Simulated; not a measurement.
# Be4Cu4, r2SCAN: a self-consistent calculation at fixed positions

Program: an electronic-structure code (development build), plane waves with its own PAW datasets. The cell is strained, with displaced atoms. It was generated, and needn't be a real material.

## Input

Lengths are in Å, energies in eV and positions fractional. Keys for the starting density, mixing and convergence are left out.

```yaml
crystal:
  lattice:
    - [2.710607, -0.057758, -2.628007]
    - [0.09089, 5.263092, 0.206405]
    - [2.681602, 0.148648, 2.599001]
  atoms:
    - { symbol: Be, position: [0.996266, 0.00011, 0.996957] }
    - { symbol: Be, position: [0.99587, 0.495176, 0.004979] }
    - { symbol: Be, position: [0.504759, 0.993886, 0.49576] }
    - { symbol: Be, position: [0.505166, 0.497107, 0.500648] }
    - { symbol: Cu, position: [0.006222, 0.250183, 0.503787] }
    - { symbol: Cu, position: [0.010865, 0.746809, 0.497824] }
    - { symbol: Cu, position: [0.502391, 0.256425, 0.996949] }
    - { symbol: Cu, position: [0.489795, 0.755315, 0.001074] }
kpoints:
  mp_grid: { grid: [5, 4, 5], shift: [0.5, 0.5, 0.0] }
magnetization:
  spin_polarized: false
scf:
  occupations: { method: fermi_dirac }
  lower_state_search: "off"
hamiltonian:
  pseudopotentials: { kind: paw }
  xc: r2scan
basis:
  ecutwfc: 500
```

## Result

- Free energy: -26898.9001 eV per cell, -3362.3625 eV per atom (its zero depends on the PAW datasets)
- Energy extrapolated to zero smearing: -26898.8725 eV per cell
- Valence electrons: 84
- k-points at the start of the run: 50
- Spin: not polarised

Electrons near each atom are the smooth valence density's integral over a sphere (radii in Å: Be 1.31, Cu 1.40). The spheres may overlap, only waves up to 11 Å⁻¹ are summed, and the values aren't ionic charges.

| Atom | Electrons |
|---|---|
| Be 1 | 2.33 |
| Be 2 | 2.35 |
| Be 3 | 2.33 |
| Be 4 | 2.35 |
| Cu 5 | 19.19 |
| Cu 6 | 19.18 |
| Cu 7 | 19.19 |
| Cu 8 | 19.18 |

Long-wave Fourier components of the smooth valence density, as the integral over the cell of the density times exp(-iG·r), in electrons:

| h k l | d, Å | Re | Im |
|---|---|---|---|
| 0 1 0 | 5.248 | -0.49 | -0.01 |
| 1 0 0 | 3.772 | -0.01 | -2.39 |
| 0 0 1 | 3.724 | 0.00 | 0.33 |
| 0 1 1 | 3.159 | 1.16 | -0.03 |
| 1 -1 0 | 3.112 | -1.82 | 0.01 |
| 1 1 0 | 3.017 | 1.38 | -0.06 |
| 0 1 -1 | 2.928 | -0.71 | -0.03 |
| 1 0 1 | 2.695 | -53.5 | 0.78 |
| 0 2 0 | 2.624 | -52.8 | 1.59 |
| 1 0 -1 | 2.607 | -52.7 | 0.82 |
| 1 1 1 | 2.432 | 1.17 | 0.00 |
| 1 -1 -1 | 2.412 | -0.14 | -0.16 |
| 1 -1 1 | 2.364 | -0.43 | -0.02 |
| 1 1 -1 | 2.265 | 0.83 | -0.03 |

This state isn't known to be the ground state.
